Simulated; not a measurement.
# NiCs2O6H4, r2SCAN: a self-consistent calculation at fixed positions

Program: an electronic-structure code (development build), plane waves with its own PAW datasets. The cell is a known structure type with other elements put in, at an estimated volume. It was generated, and needn't be a real material.

## Input

Lengths are in Å, energies in eV and positions fractional. Keys for the starting density, mixing and convergence are left out.

```yaml
crystal:
  lattice:
    - [0.0, 5.737919, 0.0]
    - [5.737919, 0.0, 0.0]
    - [2.86896, 2.86896, -4.836901]
  atoms:
    - { symbol: Ni, position: [0.5, 0.5, 0.0] }
    - { symbol: Cs, position: [0.25, 0.75, 0.5] }
    - { symbol: Cs, position: [0.75, 0.25, 0.5] }
    - { symbol: O, position: [0.3147, 0.3147, 0.3706] }
    - { symbol: O, position: [0.6853, 0.6853, 0.6294] }
    - { symbol: O, position: [0.752, 0.752, 0.0] }
    - { symbol: O, position: [0.752, 0.248, 0.0] }
    - { symbol: O, position: [0.248, 0.248, 0.0] }
    - { symbol: O, position: [0.248, 0.752, 0.0] }
    - { symbol: H, position: [0.874797, 0.874797, 0.0] }
    - { symbol: H, position: [0.874797, 0.125203, 0.0] }
    - { symbol: H, position: [0.125203, 0.125203, 0.0] }
    - { symbol: H, position: [0.125203, 0.874797, 0.0] }
kpoints:
  mp_grid: { grid: [4, 4, 4], shift: [0.0, 0.0, 0.0] }
magnetization:
  spin_polarized: false
scf:
  occupations: { method: gaussian, width: 0.0272 }
  lower_state_search: "off"
hamiltonian:
  pseudopotentials: { kind: paw }
  xc: r2scan
basis:
  ecutwfc: 500
```

## Result

- Free energy: -20682.7917 eV per cell, -1590.9840 eV per atom (its zero depends on the PAW datasets)
- Energy extrapolated to zero smearing: -20682.7832 eV per cell
- Valence electrons: 76
- k-points at the start of the run: 13
- Spin: not polarised

Electrons near each atom are the smooth valence density's integral over a sphere (radii in Å: Ni 1.38, Cs 1.40, O 0.95, H 0.66). The spheres may overlap, only waves up to 11 Å⁻¹ are summed, and the values aren't ionic charges.

| Atom | Electrons |
|---|---|
| Ni 1 | 18.24 |
| Cs 2 | 6.71 |
| Cs 3 | 6.71 |
| O 4 | 5.46 |
| O 5 | 5.46 |
| O 6 | 5.72 |
| O 7 | 5.72 |
| O 8 | 5.72 |
| O 9 | 5.72 |
| H 10 | 1.00 |
| H 11 | 1.00 |
| H 12 | 1.00 |
| H 13 | 1.00 |

Long-wave Fourier components of the smooth valence density, as its integral over the cell times exp(-iG·r), in electrons:

| h k l | d, Å | Re | Im |
|---|---|---|---|
| 1 0 1 | 4.935 | -17.7 | 0.00 |
| 0 1 0 | 4.935 | -17.7 | 0.00 |
| 0 1 1 | 4.935 | -17.7 | 0.00 |
| 1 0 0 | 4.935 | -17.7 | 0.00 |
| 0 0 1 | 4.837 | 21.5 | 0.00 |
| 1 1 1 | 4.057 | 16.7 | 0.00 |
| 1 -1 0 | 4.057 | 16.7 | 0.00 |
| 1 1 2 | 3.108 | 14.7 | 0.00 |
| 1 -1 1 | 3.108 | 14.7 | 0.00 |
| 1 -1 -1 | 3.108 | 14.7 | 0.00 |
| 1 1 0 | 3.108 | 14.7 | 0.00 |
| 0 2 1 | 2.869 | 9.39 | 0.00 |
| 2 0 1 | 2.869 | 9.39 | 0.00 |
| 0 1 2 | 2.811 | -3.38 | 0.00 |

This state isn't known to be the ground state.
